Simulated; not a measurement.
# K2Se2Au2Cu, r2SCAN +U: a self-consistent calculation at fixed positions

Program: an electronic-structure code (development build), plane waves with its own PAW datasets. The cell is a crystal's, with a point defect. It was generated, and needn't be a real material.

## Input

Lengths are in Å, energies in eV and positions fractional. Keys for the starting density, mixing and convergence are left out.

```yaml
crystal:
  lattice:
    - [3.317995, 4.287291, -0.027223]
    - [3.282182, -4.258603, 0.045641]
    - [-0.018923, 0.059966, -6.944619]
  atoms:
    - { symbol: K, position: [0.369638, 0.626577, 0.763309], spin: 0.0 }
    - { symbol: K, position: [0.617289, 0.33496, 0.28736], spin: 0.0 }
    - { symbol: Se, position: [0.793243, 0.203099, 0.734365], spin: 0.0 }
    - { symbol: Se, position: [0.211728, 0.789951, 0.249511], spin: 0.0 }
    - { symbol: Au, position: [0.005253, 0.025135, 0.00643], spin: 0.0 }
    - { symbol: Au, position: [0.037349, 0.028203, 0.496033], spin: 0.0 }
    - { symbol: Cu, position: [0.849506, 0.65667, 0.913435], spin: 1.0 }
kpoints:
  mp_grid: { grid: [4, 4, 3], shift: [0.5, 0.5, 0.5] }
magnetization:
  spin_polarized: true
scf:
  occupations: { method: gaussian, width: 0.0437 }
  lower_state_search: "off"
hamiltonian:
  pseudopotentials: { kind: paw }
  xc: r2scan
  hubbard:
    projectors: all-electron-ortho-atomic
    sites: [{ species: Cu, l: d, u_eff: 1.02 }]
basis:
  ecutwfc: 500
```

## Result

- Free energy: -47000.4216 eV per cell, -6714.3459 eV per atom (its zero depends on the PAW datasets)
- Energy extrapolated to zero smearing: -47000.4205 eV per cell
- Valence electrons: 107
- k-points at the start of the run: 24
- Spin: collinear, with every site's spin moment under 0.01 μB

Electrons near each atom are the smooth valence density's integral over a sphere (radii in Å: K 1.40, Se 1.40, Au 1.40, Cu 1.40). The spheres may overlap, only waves up to 11 Å⁻¹ are summed, and the values aren't ionic charges.

| Atom | Electrons |
|---|---|
| K 1 | 7.85 |
| K 2 | 7.84 |
| Se 3 | 15.11 |
| Se 4 | 15.08 |
| Au 5 | 18.17 |
| Au 6 | 17.90 |
| Cu 7 | 19.05 |

Eigenvalues of the Hubbard occupation matrices (spin up; spin down):

- Cu 7 3d: 0.97 0.99 0.99 1.00 1.00; 0.97 0.99 0.99 1.00 1.00

Long-wave Fourier components of the smooth valence density, as its integral over the cell times exp(-iG·r), in electrons:

| h k l | d, Å | Re | Im |
|---|---|---|---|
| 0 0 1 | 6.944 | 12.8 | 8.27 |
| 1 0 0 | 5.245 | 38.8 | 9.23 |
| 0 1 0 | 5.202 | 21.1 | 8.22 |
| 1 -1 0 | 4.272 | 11.1 | -13.5 |
| 1 0 1 | 4.198 | -14.3 | 16.4 |
| 0 1 -1 | 4.193 | -15.5 | 21.4 |
| 1 0 -1 | 4.173 | 32.1 | 7.06 |
| 0 1 1 | 4.134 | 0.00 | 8.52 |
| 1 -1 1 | 3.667 | -10.0 | -5.55 |
| 1 -1 -1 | 3.611 | 21.7 | -12.4 |
| 0 0 2 | 3.472 | -0.84 | 14.5 |
| 1 1 0 | 3.300 | 42.2 | -5.00 |
| 1 1 -1 | 2.987 | -13.9 | 10.6 |
| 1 1 1 | 2.974 | -12.9 | -5.34 |

This state isn't known to be the ground state.
